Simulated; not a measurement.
# Ce5Nd, PBE: a self-consistent calculation at fixed positions

Program: an electronic-structure code (development build), plane waves with its own PAW datasets. The cell is a known structure type with other elements put in, at an estimated volume. It was generated, and needn't be a real material.

## Input

Lengths are in Å, energies in eV and positions fractional. Keys for the starting density, mixing and convergence are left out.

```yaml
crystal:
  lattice:
    - [6.45167397, 0.0, 0.0]
    - [-3.22583649, 5.58731865, 0.0]
    - [0.0, 0.0, 5.24198442]
  atoms:
    - { symbol: Ce, position: [0.3333, 0.6667, 0.0], spin: 1.0 }
    - { symbol: Ce, position: [0.6666, 0.3333, 0.0], spin: -1.0 }
    - { symbol: Ce, position: [0.5, 0.0, 0.5], spin: 1.0 }
    - { symbol: Ce, position: [0.5, 0.5, 0.5], spin: -1.0 }
    - { symbol: Ce, position: [0.0, 0.5, 0.5], spin: 1.0 }
    - { symbol: Nd, position: [0.0, 0.0, 0.0], spin: -3.0 }
kpoints:
  mp_grid: { grid: [3, 3, 4], shift: [0.0, 0.0, 0.0] }
magnetization:
  spin_polarized: true
scf:
  occupations: { method: fermi_dirac }
hamiltonian:
  pseudopotentials: { kind: paw }
  xc: pbe
basis:
  ecutwfc: 420
```

## Result

- Free energy: -40207.5284 eV per cell, -6701.2547 eV per atom (its zero depends on the PAW datasets)
- Energy extrapolated to zero smearing: -40207.0841 eV per cell
- Valence electrons: 74
- k-points at the start of the run: 19 (the crystal's symmetry wasn't imposed)
- Spin: collinear
- Total spin moment of the cell: about -7.1 μB

Electrons near each atom are the smooth valence density's integral over a sphere (radii in Å: Ce 1.40, Nd 1.40). The spheres may overlap, only waves up to 11 Å⁻¹ are summed, and the values aren't ionic charges. The spin moments are the program's own, from other spheres that don't overlap.

| Atom | Electrons | Spin moment, μB |
|---|---|---|
| Ce 1 | 9.58 | -0.53 |
| Ce 2 | 9.58 | -0.53 |
| Ce 3 | 9.61 | -0.52 |
| Ce 4 | 9.61 | -0.52 |
| Ce 5 | 9.61 | -0.52 |
| Nd 6 | 11.48 | -3.56 |

Long-wave Fourier components of the smooth valence density, as its integral over the cell times exp(-iG·r), in electrons:

| h k l | d, Å | Re | Im |
|---|---|---|---|
| 0 1 0 | 5.587 | -6.96 | 0.00 |
| 1 0 0 | 5.587 | -6.97 | 0.00 |
| 1 -1 0 | 5.587 | -6.96 | 0.00 |
| 0 0 1 | 5.242 | 1.94 | 0.00 |
| 0 1 1 | 3.823 | 8.50 | 0.00 |
| 0 1 -1 | 3.823 | 8.50 | 0.00 |
| 1 0 1 | 3.823 | 8.50 | 0.00 |
| 1 0 -1 | 3.823 | 8.50 | 0.00 |
| 1 -1 1 | 3.823 | 8.50 | 0.00 |
| 1 -1 -1 | 3.823 | 8.50 | 0.00 |
| 1 1 0 | 3.226 | 12.5 | 0.00 |
| 1 -2 0 | 3.226 | 12.5 | 0.00 |
| 2 -1 0 | 3.226 | 12.5 | 0.01 |
| 0 2 0 | 2.794 | 13.9 | 0.00 |

This state isn't known to be the ground state. An open f shell has many self-consistent states, and a run often ends in a higher one.
